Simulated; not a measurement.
# As2C6N6, PBE: a self-consistent calculation at fixed positions

Program: an electronic-structure code (development build), plane waves with its own PAW datasets. The cell matches entry 2310572 of the Crystallography Open Database, at 1.036 times its volume per atom.

## Input

Lengths are in Å, energies in eV and positions fractional. Keys for the starting density, mixing and convergence are left out.

```yaml
crystal:
  lattice:
    - [4.649105, 3.490623, 0.0]
    - [4.649105, -3.490623, 0.0]
    - [1.752971, 0.0, -8.85315]
  atoms:
    - { symbol: As, position: [0.2904, 0.2904, 0.7384] }
    - { symbol: As, position: [0.7096, 0.7096, 0.2616] }
    - { symbol: C, position: [0.439, 0.019, 0.638] }
    - { symbol: C, position: [0.981, 0.561, 0.362] }
    - { symbol: "N", position: [0.379, 0.987, 0.051] }
    - { symbol: "N", position: [0.013, 0.621, 0.949] }
    - { symbol: C, position: [0.99, 0.236, 0.745] }
    - { symbol: C, position: [0.764, 0.01, 0.255] }
    - { symbol: "N", position: [0.795, 0.221, 0.755] }
    - { symbol: "N", position: [0.779, 0.205, 0.245] }
    - { symbol: "N", position: [0.515, 0.861, 0.557] }
    - { symbol: "N", position: [0.139, 0.485, 0.443] }
    - { symbol: C, position: [0.348, 0.078, 0.93] }
    - { symbol: C, position: [0.922, 0.652, 0.07] }
kpoints:
  mp_grid: { grid: [3, 3, 2], shift: [0.0, 0.0, 0.5] }
magnetization:
  spin_polarized: false
scf:
  occupations: { method: fermi_dirac }
  lower_state_search: "off"
hamiltonian:
  pseudopotentials: { kind: paw }
  xc: pbe
basis:
  ecutwfc: 420
```

## Result

- Free energy: -13511.9678 eV per cell, -965.1406 eV per atom (its zero depends on the PAW datasets)
- Energy extrapolated to zero smearing: -13511.9678 eV per cell
- Valence electrons: 84
- k-points at the start of the run: 6
- Spin: not polarised

Electrons near each atom are the smooth valence density's integral over a sphere (radii in Å: As 1.40, C 1.06, N 1.02). The spheres may overlap, only waves up to 11 Å⁻¹ are summed, and the values aren't ionic charges.

| Atom | Electrons |
|---|---|
| As 1 | 14.56 |
| As 2 | 14.56 |
| C 3 | 4.56 |
| C 4 | 4.56 |
| N 5 | 5.25 |
| N 6 | 5.25 |
| C 7 | 4.79 |
| C 8 | 4.79 |
| N 9 | 5.26 |
| N 10 | 5.26 |
| N 11 | 5.11 |
| N 12 | 5.11 |
| C 13 | 4.67 |
| C 14 | 4.67 |

Long-wave Fourier components of the smooth valence density, as its integral over the cell times exp(-iG·r), in electrons:

| h k l | d, Å | Re | Im |
|---|---|---|---|
| 0 0 1 | 8.853 | 0.07 | 0.00 |
| 0 1 0 | 5.544 | 0.01 | -3.71 |
| 1 0 0 | 5.544 | 0.01 | 3.71 |
| 0 1 1 | 4.970 | 31.6 | 4.17 |
| 1 0 1 | 4.970 | 31.6 | -4.17 |
| 1 1 0 | 4.561 | -34.7 | 0.00 |
| 0 1 -1 | 4.467 | -23.2 | -2.53 |
| 1 0 -1 | 4.467 | -23.2 | 2.53 |
| 0 0 2 | 4.427 | -22.3 | 0.00 |
| 1 1 1 | 4.419 | -1.62 | 0.00 |
| 1 1 -1 | 3.767 | 3.50 | 0.00 |
| 0 1 2 | 3.677 | 0.03 | 5.07 |
| 1 0 2 | 3.677 | 0.03 | -5.07 |
| 1 1 2 | 3.538 | -4.73 | 0.00 |

This state isn't known to be the ground state.
